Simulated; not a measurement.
# F12Mg2Pd2, PBE +U: a self-consistent calculation at fixed positions

Program: an electronic-structure code (development build), plane waves with its own PAW datasets. The cell is a slab in vacuum. It was generated, and needn't be a real material.

## Input

Lengths are in Å, energies in eV and positions fractional. Keys for the starting density, mixing and convergence are left out.

```yaml
crystal:
  lattice:
    - [5.466074, 0.0, 0.0]
    - [0.429584, 5.226336, 0.0]
    - [0.0, 0.0, 23.68031471]
  atoms:
    - { symbol: F, position: [0.575333, 0.42391, 0.42110724] }
    - { symbol: F, position: [0.137815, 0.924097, 0.56911074] }
    - { symbol: F, position: [0.414685, 0.876853, 0.47146038] }
    - { symbol: F, position: [0.9449, 0.417614, 0.62159068] }
    - { symbol: F, position: [0.760572, 0.880288, 0.36976556] }
    - { symbol: F, position: [0.242588, 0.430022, 0.51590542] }
    - { symbol: F, position: [0.050662, 0.142485, 0.41231609] }
    - { symbol: F, position: [0.603637, 0.70258, 0.57402182] }
    - { symbol: F, position: [0.220652, 0.69481, 0.35894793] }
    - { symbol: F, position: [0.777575, 0.209358, 0.50461165] }
    - { symbol: F, position: [0.85539, 0.686458, 0.47400621] }
    - { symbol: F, position: [0.440502, 0.259293, 0.62776656] }
    - { symbol: Mg, position: [0.081237, 0.059354, 0.49279777] }
    - { symbol: Mg, position: [0.685106, 0.585988, 0.64105207] }
    - { symbol: Pd, position: [0.584392, 0.557894, 0.4919898], spin: 1.0 }
    - { symbol: Pd, position: [0.142004, 0.038003, 0.63413845], spin: -1.0 }
kpoints:
  mp_grid: { grid: [4, 4, 1], shift: [0.5, 0.0, 0.0] }
magnetization:
  spin_polarized: true
scf:
  occupations: { method: methfessel_paxton, width: 0.2104 }
hamiltonian:
  pseudopotentials: { kind: paw }
  xc: pbe
  hubbard:
    sites: [{ species: Pd, l: d, u_eff: 3.38 }]
    projectors: all-electron-ortho-atomic
efield:
  axis: 3
  dipole_correction: true
basis:
  ecutwfc: 420
```

## Result

- Free energy: -27475.8397 eV per cell, -1717.2400 eV per atom (its zero depends on the PAW datasets)
- Energy extrapolated to zero smearing: -27475.8348 eV per cell
- Valence electrons: 140
- k-points at the start of the run: 8
- Spin: collinear
- Total spin moment of the cell: about 2.1 μB

Electrons near each atom are the smooth valence density's integral over a sphere (radii in Å: F 0.96, Mg 1.40, Pd 1.40). The spheres may overlap, only waves up to 11 Å⁻¹ are summed, and the values aren't ionic charges. The spin moments are the program's own, from other spheres that don't overlap.

| Atom | Electrons | Spin moment, μB |
|---|---|---|
| F 1 | 6.62 | 0.07 |
| F 2 | 6.93 | -0.03 |
| F 3 | 6.69 | 0.01 |
| F 4 | 6.76 | 0.01 |
| F 5 | 6.25 | 0.95 |
| F 6 | 6.64 | 0.02 |
| F 7 | 6.47 | 0.52 |
| F 8 | 6.75 | 0.00 |
| F 9 | 6.24 | 0.96 |
| F 10 | 6.72 | 0.01 |
| F 11 | 6.78 | 0.02 |
| F 12 | 6.64 | -0.04 |
| Mg 13 | 9.79 | 0.00 |
| Mg 14 | 10.35 | 0.00 |
| Pd 15 | 18.15 | 0.01 |
| Pd 16 | 17.90 | -0.24 |

Long-wave Fourier components of the smooth valence density, as its integral over the cell times exp(-iG·r), in electrons:

| h k l | d, Å | Re | Im |
|---|---|---|---|
| 0 0 1 | 23.680 | -117 | 16.4 |
| 0 0 2 | 11.840 | 63.4 | -20.3 |
| 0 0 3 | 7.893 | -11.0 | 8.40 |
| 0 0 4 | 5.920 | -12.1 | 11.4 |
| 1 0 0 | 5.448 | 1.59 | 0.78 |
| 1 0 1 | 5.309 | 5.38 | 0.52 |
| 1 0 -1 | 5.309 | -3.64 | -5.33 |
| 0 1 0 | 5.226 | -2.17 | 5.94 |
| 0 1 1 | 5.104 | 12.1 | -3.91 |
| 0 1 -1 | 5.104 | -4.71 | -6.01 |
| 1 0 2 | 4.949 | -14.0 | 1.52 |
| 1 0 -2 | 4.949 | 1.06 | 10.3 |
| 0 1 2 | 4.781 | -16.9 | 1.33 |
| 0 1 -2 | 4.781 | 2.37 | 4.61 |

This state isn't known to be the ground state.
